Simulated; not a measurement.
# Dy2H6N6, revPBE: a self-consistent calculation at fixed positions

Program: an electronic-structure code (development build), plane waves with its own PAW datasets. The cell is a known structure type with other elements put in, at an estimated volume. It was generated, and needn't be a real material.

## Input

Lengths are in Å, energies in eV and positions fractional. Keys for the starting density, mixing and convergence are left out.

```yaml
crystal:
  lattice:
    - [6.27208766, 0.0, 0.0]
    - [-3.13604383, 5.43179144, 0.0]
    - [0.0, 0.0, 3.56908337]
  atoms:
    - { symbol: Dy, position: [0.33333, 0.66667, 0.25] }
    - { symbol: Dy, position: [0.66666, 0.33333, 0.75] }
    - { symbol: H, position: [0.29, 0.15, 0.25] }
    - { symbol: H, position: [0.14, 0.29, 0.75] }
    - { symbol: H, position: [0.85, 0.14, 0.25] }
    - { symbol: H, position: [0.71, 0.85, 0.75] }
    - { symbol: H, position: [0.86, 0.71, 0.25] }
    - { symbol: H, position: [0.15, 0.86, 0.75] }
    - { symbol: "N", position: [0.3947, 0.3109, 0.25] }
    - { symbol: "N", position: [0.0838, 0.3947, 0.75] }
    - { symbol: "N", position: [0.6891, 0.0838, 0.25] }
    - { symbol: "N", position: [0.6053, 0.6891, 0.75] }
    - { symbol: "N", position: [0.9162, 0.6053, 0.25] }
    - { symbol: "N", position: [0.3109, 0.9162, 0.75] }
kpoints:
  mp_grid: { grid: [4, 4, 5], shift: [0.0, 0.0, 0.5] }
magnetization:
  spin_polarized: false
scf:
  occupations: { method: fermi_dirac, width: 0.0524 }
  lower_state_search: "off"
hamiltonian:
  pseudopotentials: { kind: paw }
  xc: revpbe
basis:
  ecutwfc: 420
```

## Result

- Free energy: -23619.9814 eV per cell, -1687.1415 eV per atom (its zero depends on the PAW datasets)
- Energy extrapolated to zero smearing: -23619.8065 eV per cell
- Valence electrons: 76
- k-points at the start of the run: 12
- Spin: not polarised

Electrons near each atom are the smooth valence density's integral over a sphere (radii in Å: Dy 1.40, H 0.66, N 1.02). The spheres may overlap, only waves up to 11 Å⁻¹ are summed, and the values aren't ionic charges.

| Atom | Electrons |
|---|---|
| Dy 1 | 17.98 |
| Dy 2 | 17.98 |
| H 3 | 1.26 |
| H 4 | 1.26 |
| H 5 | 1.26 |
| H 6 | 1.26 |
| H 7 | 1.26 |
| H 8 | 1.26 |
| N 9 | 5.01 |
| N 10 | 5.01 |
| N 11 | 5.01 |
| N 12 | 5.01 |
| N 13 | 5.01 |
| N 14 | 5.01 |

Long-wave Fourier components of the smooth valence density, as its integral over the cell times exp(-iG·r), in electrons:

| h k l | d, Å | Re | Im |
|---|---|---|---|
| 0 1 0 | 5.432 | -18.0 | 0.00 |
| 1 0 0 | 5.432 | -18.0 | 0.00 |
| 1 -1 0 | 5.432 | -18.0 | 0.00 |
| 1 1 0 | 3.136 | 16.9 | 0.00 |
| 1 -2 0 | 3.136 | 16.9 | 0.00 |
| 2 -1 0 | 3.136 | 16.9 | 0.00 |
| 0 1 1 | 2.983 | 15.4 | 0.00 |
| 0 1 -1 | 2.983 | -15.4 | 0.00 |
| 1 0 1 | 2.983 | -15.4 | 0.00 |
| 1 0 -1 | 2.983 | 15.4 | 0.00 |
| 1 -1 1 | 2.983 | 15.4 | 0.00 |
| 1 -1 -1 | 2.983 | -15.4 | 0.00 |
| 0 2 0 | 2.716 | -13.0 | 0.00 |
| 2 0 0 | 2.716 | -13.0 | 0.00 |

This state isn't known to be the ground state.
